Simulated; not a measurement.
# Se6Cu4Ag4, PBE: a self-consistent calculation at fixed positions

Program: an electronic-structure code (development build), plane waves with its own PAW datasets. The cell is a known structure type with other elements put in, then strained and with its atoms displaced. It was generated, and needn't be a real material.

## Input

Lengths are in Å, energies in eV and positions fractional. Keys for the starting density, mixing and convergence are left out.

```yaml
crystal:
  lattice:
    - [-0.078186, 6.892994, 0.14993]
    - [7.067299, -0.078186, -0.161734]
    - [3.64146, 3.271222, -6.075612]
  atoms:
    - { symbol: Se, position: [0.386192, 0.131287, 0.740764] }
    - { symbol: Se, position: [0.138722, 0.4014, 0.205404] }
    - { symbol: Se, position: [0.612354, 0.865914, 0.266802] }
    - { symbol: Se, position: [0.827037, 0.609474, 0.774801] }
    - { symbol: Se, position: [0.6415, 0.372886, 0.254679] }
    - { symbol: Se, position: [0.368018, 0.59561, 0.769738] }
    - { symbol: Cu, position: [0.497002, 0.507109, 0.00227] }
    - { symbol: Cu, position: [0.503766, 0.995298, 0.497275] }
    - { symbol: Cu, position: [0.998905, 0.488493, 0.995892] }
    - { symbol: Cu, position: [0.499553, 0.510273, 0.492691] }
    - { symbol: Ag, position: [0.964763, 0.00562, 0.023547] }
    - { symbol: Ag, position: [0.001698, 0.515608, 0.476148] }
    - { symbol: Ag, position: [0.477368, 0.996008, 0.002902] }
    - { symbol: Ag, position: [0.991712, 0.019505, 0.484966] }
kpoints:
  mp_grid: { grid: [3, 3, 3], shift: [0.0, 0.5, 0.0] }
magnetization:
  spin_polarized: false
scf:
  occupations: { method: fermi_dirac }
  lower_state_search: "off"
hamiltonian:
  pseudopotentials: { kind: paw }
  xc: pbe
basis:
  ecutwfc: 420
```

## Result

- Free energy: -89673.8810 eV per cell, -6405.2772 eV per atom (its zero depends on the PAW datasets)
- Energy extrapolated to zero smearing: -89673.7974 eV per cell
- Valence electrons: 248
- k-points at the start of the run: 14
- Spin: not polarised

Electrons near each atom are the smooth valence density's integral over a sphere (radii in Å: Se 1.40, Cu 1.40, Ag 1.40). The spheres may overlap, only waves up to 11 Å⁻¹ are summed, and the values aren't ionic charges.

| Atom | Electrons |
|---|---|
| Se 1 | 15.46 |
| Se 2 | 15.69 |
| Se 3 | 15.67 |
| Se 4 | 15.42 |
| Se 5 | 15.28 |
| Se 6 | 15.40 |
| Cu 7 | 19.41 |
| Cu 8 | 18.81 |
| Cu 9 | 19.24 |
| Cu 10 | 19.00 |
| Ag 11 | 18.17 |
| Ag 12 | 18.00 |
| Ag 13 | 18.34 |
| Ag 14 | 18.09 |

Long-wave Fourier components of the smooth valence density, as its integral over the cell times exp(-iG·r), in electrons:

| h k l | d, Å | Re | Im |
|---|---|---|---|
| 0 1 1 | 6.228 | -23.3 | -4.81 |
| 1 0 0 | 6.103 | -26.1 | 4.40 |
| 0 0 1 | 6.061 | 5.26 | -7.50 |
| 0 1 0 | 5.981 | -26.5 | -0.65 |
| 1 0 1 | 5.879 | 23.2 | -10.3 |
| 1 -1 0 | 4.982 | 0.64 | 8.00 |
| 1 1 1 | 4.879 | -1.03 | -2.88 |
| 1 -1 -1 | 3.976 | -25.2 | -0.76 |
| 1 1 2 | 3.803 | 24.6 | -1.59 |
| 1 1 0 | 3.798 | -23.6 | -2.26 |
| 1 -1 1 | 3.733 | 24.5 | 7.92 |
| 0 1 2 | 3.579 | 5.74 | -6.03 |
| 1 0 -1 | 3.553 | -8.26 | 3.28 |
| 0 2 1 | 3.530 | 70.8 | 3.87 |

This state isn't known to be the ground state.
